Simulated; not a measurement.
# CZrRh3H3, r2SCAN +U: a self-consistent calculation at fixed positions

Program: an electronic-structure code (development build), plane waves with its own PAW datasets. The cell is a stack of two films. It was generated, and needn't be a real material.

## Input

Lengths are in Å, energies in eV and positions fractional. Keys for the starting density, mixing and convergence are left out.

```yaml
crystal:
  lattice:
    - [3.154552, 0.070216, 0.003123]
    - [1.638085, 2.896234, -0.049905]
    - [0.010433, -0.198515, 10.50937]
  atoms:
    - { symbol: C, position: [0.597637, 0.974879, 0.183376], spin: 0.0 }
    - { symbol: Zr, position: [0.857798, 0.461852, 0.056256], spin: 0.0 }
    - { symbol: Rh, position: [0.568361, 0.624358, 0.358276], spin: 1.0 }
    - { symbol: Rh, position: [0.774924, 0.014473, 0.567327], spin: 1.0 }
    - { symbol: Rh, position: [0.23897, 0.325484, 0.802073], spin: 1.0 }
    - { symbol: H, position: [0.174194, 0.335228, 0.471131], spin: 0.0 }
    - { symbol: H, position: [0.518088, 0.678019, 0.691991], spin: 0.0 }
    - { symbol: H, position: [0.922914, 0.994677, 0.917289], spin: 0.0 }
kpoints:
  mp_grid: { grid: [7, 6, 2], shift: [0.0, 0.0, 0.0] }
magnetization:
  spin_polarized: true
scf:
  occupations: { method: fermi_dirac }
hamiltonian:
  pseudopotentials: { kind: paw }
  xc: r2scan
  hubbard:
    projectors: all-electron-ortho-atomic
    sites: [{ species: Rh, l: d, u_eff: 3.59 }]
basis:
  ecutwfc: 500
```

## Result

- Free energy: -23730.9801 eV per cell, -2966.3725 eV per atom (its zero depends on the PAW datasets)
- Energy extrapolated to zero smearing: -23730.9468 eV per cell
- Valence electrons: 70
- k-points at the start of the run: 44
- Spin: collinear
- Total spin moment of the cell: about 1.2 μB

Electrons near each atom are the smooth valence density's integral over a sphere (radii in Å: C 1.06, Zr 1.40, Rh 1.40, H 0.66). The spheres may overlap, only waves up to 11 Å⁻¹ are summed, and the values aren't ionic charges. The spin moments are the program's own, from other spheres that don't overlap.

| Atom | Electrons | Spin moment, μB |
|---|---|---|
| C 1 | 3.72 | -0.24 |
| Zr 2 | 10.38 | 0.05 |
| Rh 3 | 15.92 | 1.19 |
| Rh 4 | 15.95 | -1.18 |
| Rh 5 | 15.98 | 1.08 |
| H 6 | 0.63 | 0.00 |
| H 7 | 0.59 | 0.01 |
| H 8 | 0.63 | 0.01 |

Long-wave Fourier components of the smooth valence density, as its integral over the cell times exp(-iG·r), in electrons:

| h k l | d, Å | Re | Im |
|---|---|---|---|
| 0 0 1 | 10.504 | -8.26 | 3.26 |
| 0 0 2 | 5.252 | 0.36 | 4.02 |
| 0 0 3 | 3.501 | -2.19 | -5.92 |
| 0 1 0 | 2.858 | -4.89 | -3.76 |
| 1 1 0 | 2.813 | -7.53 | 0.13 |
| 0 1 -1 | 2.784 | -22.8 | -12.5 |
| 0 1 1 | 2.732 | 4.47 | -1.90 |
| 1 1 -1 | 2.727 | 6.00 | 1.85 |
| 1 0 0 | 2.711 | -4.84 | 9.05 |
| 1 1 1 | 2.707 | -24.2 | -12.4 |
| 1 0 1 | 2.638 | 17.5 | -1.22 |
| 0 0 4 | 2.626 | -6.76 | -23.9 |
| 1 0 -1 | 2.612 | -3.31 | -17.1 |
| 0 1 -2 | 2.550 | 8.13 | 16.3 |

This state isn't known to be the ground state.
